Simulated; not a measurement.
# K4Ag2Sb2, a composed functional: a self-consistent calculation at fixed positions

Program: an electronic-structure code (development build), plane waves with its own PAW datasets. The cell is strained, with displaced atoms. It was generated, and needn't be a real material.

## Input

Lengths are in Å, energies in eV and positions fractional. Keys for the starting density, mixing and convergence are left out.

```yaml
crystal:
  lattice:
    - [5.209929, 3.95075, -0.064783]
    - [5.432285, -4.230774, 0.005471]
    - [0.035678, 0.05322, -6.108145]
  atoms:
    - { symbol: K, position: [0.674754, 0.980267, 0.754267] }
    - { symbol: K, position: [0.318605, 0.020207, 0.26188] }
    - { symbol: K, position: [0.974353, 0.675128, 0.23839] }
    - { symbol: K, position: [0.025315, 0.319212, 0.742085] }
    - { symbol: Ag, position: [0.492527, 0.505933, 0.99402] }
    - { symbol: Ag, position: [0.492428, 0.499157, 0.49889] }
    - { symbol: Sb, position: [0.226949, 0.773069, 0.737048] }
    - { symbol: Sb, position: [0.75865, 0.239718, 0.253647] }
kpoints:
  mp_grid: { grid: [3, 3, 3], shift: [0.0, 0.5, 0.5] }
magnetization:
  spin_polarized: false
scf:
  occupations: { method: fermi_dirac }
  lower_state_search: "off"
hamiltonian:
  pseudopotentials: { kind: paw }
  xc: { exchange: { rpbe: 0.65, pbe: 0.35 }, correlation: pbe }
basis:
  ecutwfc: 420
```

## Result

- Free energy: -34337.1705 eV per cell, -4292.1463 eV per atom (its zero depends on the PAW datasets)
- Energy extrapolated to zero smearing: -34337.1704 eV per cell
- Valence electrons: 104
- k-points at the start of the run: 14
- Spin: not polarised

Electrons near each atom are the smooth valence density's integral over a sphere (radii in Å: K 1.40, Ag 1.40, Sb 1.40). The spheres may overlap, only waves up to 11 Å⁻¹ are summed, and the values aren't ionic charges.

| Atom | Electrons |
|---|---|
| K 1 | 7.85 |
| K 2 | 7.85 |
| K 3 | 7.84 |
| K 4 | 7.84 |
| Ag 5 | 18.06 |
| Ag 6 | 18.13 |
| Sb 7 | 13.21 |
| Sb 8 | 13.21 |

Long-wave Fourier components of the smooth valence density, as the integral over the cell of the density times exp(-iG·r), in electrons:

| h k l | d, Å | Re | Im |
|---|---|---|---|
| 0 1 0 | 6.653 | -23.4 | 0.30 |
| 1 0 0 | 6.317 | -23.4 | -1.63 |
| 0 0 1 | 6.107 | -1.56 | 0.51 |
| 1 1 0 | 5.315 | 42.3 | 0.86 |
| 0 1 -1 | 4.515 | 12.6 | 0.12 |
| 0 1 1 | 4.484 | -13.6 | 1.48 |
| 1 0 1 | 4.437 | 13.5 | 1.73 |
| 1 0 -1 | 4.346 | -13.1 | 1.08 |
| 1 -1 0 | 4.086 | 0.56 | 0.00 |
| 1 1 1 | 4.034 | -1.20 | 0.91 |
| 1 1 -1 | 3.986 | -0.92 | 0.11 |
| 1 -1 1 | 3.424 | -16.3 | 1.40 |
| 1 -1 -1 | 3.368 | 18.1 | -0.06 |
| 0 2 0 | 3.327 | 12.1 | 0.38 |

This state isn't known to be the ground state.
